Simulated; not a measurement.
# O6PbGa2, PBE with spin-orbit coupling: a self-consistent calculation at fixed positions

Program: an electronic-structure code (development build), plane waves with its own PAW datasets. The cell is a known structure type with other elements put in, at an estimated volume. It was generated, and needn't be a real material.

## Input

Lengths are in Å, energies in eV and positions fractional. Keys for the starting density, mixing and convergence are left out.

```yaml
crystal:
  lattice:
    - [2.482857, 4.30043, 0.0]
    - [-2.482857, 4.30043, 0.0]
    - [0.0, 0.0, 5.039347]
  atoms:
    - { symbol: O, position: [0.37952, 0.62048, 0.29531] }
    - { symbol: O, position: [0.0, 0.37952, 0.29531] }
    - { symbol: O, position: [0.62048, 0.0, 0.29531] }
    - { symbol: O, position: [0.0, 0.62048, 0.70469] }
    - { symbol: O, position: [0.62048, 0.37952, 0.70469] }
    - { symbol: O, position: [0.37952, 0.0, 0.70469] }
    - { symbol: Pb, position: [0.0, 0.0, 0.0] }
    - { symbol: Ga, position: [0.3333, 0.3334, 0.5] }
    - { symbol: Ga, position: [0.6667, 0.6666, 0.5] }
kpoints:
  mp_grid: { grid: [4, 4, 4], shift: [0.0, 0.0, 0.5] }
magnetization:
  noncollinear: true
  spin_orbit: true
scf:
  occupations: { method: cold, width: 0.1082 }
hamiltonian:
  pseudopotentials: { kind: paw_fr }
  xc: pbe
basis:
  ecutwfc: 420
```

## Result

- Free energy: -22907.4849 eV per cell, -2545.2761 eV per atom (its zero depends on the PAW datasets)
- Energy extrapolated to zero smearing: -22907.4811 eV per cell
- Valence electrons: 76
- k-points at the start of the run: 20
- Spin: spinor wavefunctions, with every site's spin moment under 0.01 μB

Electrons near each atom are the smooth valence density's integral over a sphere (radii in Å: O 0.95, Pb 1.40, Ga 1.40). The spheres may overlap, only waves up to 11 Å⁻¹ are summed, and the values aren't ionic charges.

| Atom | Electrons |
|---|---|
| O 1 | 5.63 |
| O 2 | 5.63 |
| O 3 | 5.63 |
| O 4 | 5.63 |
| O 5 | 5.63 |
| O 6 | 5.63 |
| Pb 7 | 11.76 |
| Ga 8 | 14.02 |
| Ga 9 | 14.02 |

Long-wave Fourier components of the smooth valence density, as its integral over the cell times exp(-iG·r), in electrons:

| h k l | d, Å | Re | Im |
|---|---|---|---|
| 0 0 1 | 5.039 | -20.5 | 0.00 |
| 0 1 0 | 4.300 | -5.46 | 0.00 |
| 1 0 0 | 4.300 | -5.44 | 0.00 |
| 1 1 0 | 4.300 | -5.44 | 0.00 |
| 0 1 1 | 3.271 | 18.5 | 0.00 |
| 0 1 -1 | 3.271 | 18.5 | 0.00 |
| 1 0 1 | 3.271 | 18.5 | 0.00 |
| 1 0 -1 | 3.271 | 18.5 | 0.00 |
| 1 1 1 | 3.271 | 18.5 | 0.00 |
| 1 1 -1 | 3.271 | 18.5 | 0.00 |
| 0 0 2 | 2.520 | 2.85 | 0.00 |
| 1 2 0 | 2.483 | 11.5 | 0.00 |
| 1 -1 0 | 2.483 | 11.5 | 0.00 |
| 2 1 0 | 2.483 | 11.5 | 0.00 |

A later search on this cell and these settings reached a state 22 meV per atom lower, so the state above isn't the ground state.
